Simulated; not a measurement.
# Au3Pb4Tb4, PBE: a self-consistent calculation at fixed positions

Program: an electronic-structure code (development build), plane waves with its own PAW datasets. The cell is a crystal's, with a point defect. It was generated, and needn't be a real material.

## Input

Lengths are in Å, energies in eV and positions fractional. Keys for the starting density, mixing and convergence are left out.

```yaml
crystal:
  lattice:
    - [-3.474818, 3.392024, 6.874594]
    - [3.336259, -3.226994, 6.7228]
    - [3.3888, 3.29277, 0.006617]
  atoms:
    - { symbol: Au, position: [0.13364, 0.611409, 0.992611] }
    - { symbol: Au, position: [0.627006, 0.126267, 0.002557] }
    - { symbol: Au, position: [0.625581, 0.624676, 0.507875] }
    - { symbol: Pb, position: [0.992389, 0.002445, 0.980916] }
    - { symbol: Pb, position: [0.006268, 0.491152, 0.515567] }
    - { symbol: Pb, position: [0.516231, 0.001228, 0.515166] }
    - { symbol: Pb, position: [0.50558, 0.50284, 0.982565] }
    - { symbol: Tb, position: [0.257521, 0.246102, 0.993529] }
    - { symbol: Tb, position: [0.253589, 0.751326, 0.500842] }
    - { symbol: Tb, position: [0.754191, 0.248556, 0.487111] }
    - { symbol: Tb, position: [0.745067, 0.755193, 0.991293] }
kpoints:
  mp_grid: { grid: [3, 3, 4], shift: [0.5, 0.5, 0.5] }
magnetization:
  spin_polarized: false
scf:
  occupations: { method: fermi_dirac }
  lower_state_search: "off"
hamiltonian:
  pseudopotentials: { kind: paw }
  xc: pbe
basis:
  ecutwfc: 420
```

## Result

- Free energy: -126833.9031 eV per cell, -11530.3548 eV per atom (its zero depends on the PAW datasets)
- Energy extrapolated to zero smearing: -126832.1828 eV per cell
- Valence electrons: 189
- k-points at the start of the run: 18
- Spin: not polarised

Electrons near each atom are the smooth valence density's integral over a sphere (radii in Å: Au 1.40, Pb 1.40, Tb 1.40). The spheres may overlap, only waves up to 11 Å⁻¹ are summed, and the values aren't ionic charges.

| Atom | Electrons |
|---|---|
| Au 1 | 18.00 |
| Au 2 | 18.06 |
| Au 3 | 18.03 |
| Pb 4 | 12.12 |
| Pb 5 | 12.13 |
| Pb 6 | 12.18 |
| Pb 7 | 12.18 |
| Tb 8 | 16.85 |
| Tb 9 | 16.85 |
| Tb 10 | 16.90 |
| Tb 11 | 16.92 |

Long-wave Fourier components of the smooth valence density, as its integral over the cell times exp(-iG·r), in electrons:

| h k l | d, Å | Re | Im |
|---|---|---|---|
| 1 0 0 | 7.900 | -14.2 | 13.9 |
| 0 1 0 | 7.667 | -12.2 | 10.4 |
| 1 1 0 | 6.796 | -0.17 | 17.7 |
| 1 -1 0 | 4.745 | -15.3 | 5.31 |
| 0 0 1 | 4.723 | 15.4 | 6.02 |
| 2 1 0 | 4.140 | 11.4 | 10.1 |
| 1 0 -1 | 4.093 | 7.51 | -10.6 |
| 0 1 1 | 4.067 | 7.37 | -11.7 |
| 1 2 0 | 4.039 | 11.7 | 11.5 |
| 1 0 1 | 4.015 | 9.49 | -10.2 |
| 0 1 -1 | 3.977 | 12.1 | -9.40 |
| 2 0 0 | 3.950 | -19.5 | -43.3 |
| 1 1 1 | 3.885 | -17.4 | 40.2 |
| 1 1 -1 | 3.872 | -17.8 | 44.2 |

This state isn't known to be the ground state.
